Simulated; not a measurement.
# H4Ti2Nd2, PBE: a self-consistent calculation at fixed positions

Program: an electronic-structure code (development build), plane waves with its own PAW datasets. The cell is a known structure type with other elements put in, then strained and with its atoms displaced. It was generated, and needn't be a real material.

## Input

Lengths are in Å, energies in eV and positions fractional. Keys for the starting density, mixing and convergence are left out.

```yaml
crystal:
  lattice:
    - [5.476042, 0.013461, -0.048376]
    - [-0.657208, 5.37876, 0.0911]
    - [-0.029131, 0.051802, 3.348249]
  atoms:
    - { symbol: H, position: [0.983545, 0.032652, 0.966804] }
    - { symbol: Ti, position: [0.274791, 0.188391, 0.439536] }
    - { symbol: Ti, position: [0.790698, 0.767789, 0.507014] }
    - { symbol: H, position: [0.499245, 0.020077, 0.003142] }
    - { symbol: H, position: [0.989334, 0.49718, 0.572268] }
    - { symbol: H, position: [0.479009, 0.504693, 0.009875] }
    - { symbol: Nd, position: [0.216455, 0.748857, 0.981051] }
    - { symbol: Nd, position: [0.779649, 0.287793, 0.009141] }
kpoints:
  mp_grid: { grid: [4, 4, 5], shift: [0.5, 0.5, 0.0] }
magnetization:
  spin_polarized: false
scf:
  occupations: { method: fermi_dirac }
  lower_state_search: "off"
hamiltonian:
  pseudopotentials: { kind: paw }
  xc: pbe
basis:
  ecutwfc: 420
```

## Result

- Free energy: -19721.5399 eV per cell, -2465.1925 eV per atom (its zero depends on the PAW datasets)
- Energy extrapolated to zero smearing: -19721.0858 eV per cell
- Valence electrons: 56
- k-points at the start of the run: 40
- Spin: not polarised

Electrons near each atom are the smooth valence density's integral over a sphere (radii in Å: H 0.66, Ti 1.40, Nd 1.40). The spheres may overlap, only waves up to 11 Å⁻¹ are summed, and the values aren't ionic charges.

| Atom | Electrons |
|---|---|
| H 1 | 0.71 |
| Ti 2 | 10.75 |
| Ti 3 | 10.83 |
| H 4 | 0.71 |
| H 5 | 0.71 |
| H 6 | 0.66 |
| Nd 7 | 11.94 |
| Nd 8 | 11.92 |

Long-wave Fourier components of the smooth valence density, as its integral over the cell times exp(-iG·r), in electrons:

| h k l | d, Å | Re | Im |
|---|---|---|---|
| 1 0 0 | 5.437 | 5.28 | -0.11 |
| 0 1 0 | 5.378 | 2.33 | 0.73 |
| 1 -1 0 | 4.072 | -1.36 | -8.07 |
| 1 1 0 | 3.615 | -0.50 | -0.49 |
| 0 0 1 | 3.347 | 1.30 | -1.67 |
| 0 1 1 | 2.882 | -7.32 | -2.05 |
| 1 0 -1 | 2.868 | 2.18 | -1.43 |
| 1 0 1 | 2.833 | -1.55 | 0.75 |
| 0 1 -1 | 2.802 | 0.25 | 0.04 |
| 2 0 0 | 2.718 | -20.1 | 5.51 |
| 0 2 0 | 2.689 | -19.2 | -1.12 |
| 1 -1 -1 | 2.630 | -19.9 | 5.29 |
| 2 -1 0 | 2.551 | -4.33 | 0.57 |
| 1 -1 1 | 2.543 | -21.2 | 0.70 |

This state isn't known to be the ground state.
